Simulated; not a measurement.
# MnN6Bi2, r2SCAN: a self-consistent calculation at fixed positions

Program: an electronic-structure code (development build), plane waves with its own PAW datasets. The cell is a known structure type with other elements put in, at an estimated volume. It was generated, and needn't be a real material.

## Input

Lengths are in Å, energies in eV and positions fractional. Keys for the starting density, mixing and convergence are left out.

```yaml
crystal:
  lattice:
    - [6.641152, 0.0, 0.0]
    - [-3.320576, 5.751409, 0.0]
    - [0.0, 0.0, 3.363837]
  atoms:
    - { symbol: Mn, position: [0.0, 0.0, 0.5] }
    - { symbol: "N", position: [0.235, 0.0, 0.0] }
    - { symbol: "N", position: [0.765, 0.765, 0.0] }
    - { symbol: "N", position: [0.0, 0.235, 0.0] }
    - { symbol: "N", position: [0.601, 0.0, 0.5] }
    - { symbol: "N", position: [0.399, 0.399, 0.5] }
    - { symbol: "N", position: [0.0, 0.601, 0.5] }
    - { symbol: Bi, position: [0.3333, 0.6667, 0.0] }
    - { symbol: Bi, position: [0.6667, 0.3333, 0.0] }
kpoints:
  mp_grid: { grid: [3, 3, 5], shift: [0.0, 0.0, 0.0] }
magnetization:
  spin_polarized: false
scf:
  occupations: { method: fermi_dirac }
  lower_state_search: "off"
hamiltonian:
  pseudopotentials: { kind: paw }
  xc: r2scan
basis:
  ecutwfc: 500
```

## Result

- Free energy: -31015.3295 eV per cell, -3446.1477 eV per atom (its zero depends on the PAW datasets)
- Energy extrapolated to zero smearing: -31015.1831 eV per cell
- Valence electrons: 75
- k-points at the start of the run: 12
- Spin: not polarised

Electrons near each atom are the smooth valence density's integral over a sphere (radii in Å: Mn 1.40, N 1.02, Bi 1.40). The spheres may overlap, only waves up to 11 Å⁻¹ are summed, and the values aren't ionic charges.

| Atom | Electrons |
|---|---|
| Mn 1 | 14.01 |
| N 2 | 4.38 |
| N 3 | 4.38 |
| N 4 | 4.38 |
| N 5 | 4.39 |
| N 6 | 4.39 |
| N 7 | 4.39 |
| Bi 8 | 12.52 |
| Bi 9 | 12.52 |

Long-wave Fourier components of the smooth valence density, as its integral over the cell times exp(-iG·r), in electrons:

| h k l | d, Å | Re | Im |
|---|---|---|---|
| 0 1 0 | 5.751 | 3.72 | 0.00 |
| 1 0 0 | 5.751 | 3.72 | 0.00 |
| 1 -1 0 | 5.751 | 3.71 | 0.00 |
| 0 0 1 | 3.364 | 6.42 | 0.00 |
| 1 1 0 | 3.321 | 20.5 | 1.24 |
| 1 -2 0 | 3.321 | 20.5 | 1.24 |
| 2 -1 0 | 3.321 | 20.5 | -1.24 |
| 0 1 1 | 2.904 | -11.8 | 0.00 |
| 0 1 -1 | 2.904 | -11.8 | 0.00 |
| 1 0 1 | 2.904 | -11.8 | 0.00 |
| 1 0 -1 | 2.904 | -11.8 | 0.00 |
| 1 -1 1 | 2.904 | -11.8 | 0.00 |
| 1 -1 -1 | 2.904 | -11.8 | 0.00 |
| 0 2 0 | 2.876 | 4.53 | 0.00 |

This state isn't known to be the ground state.
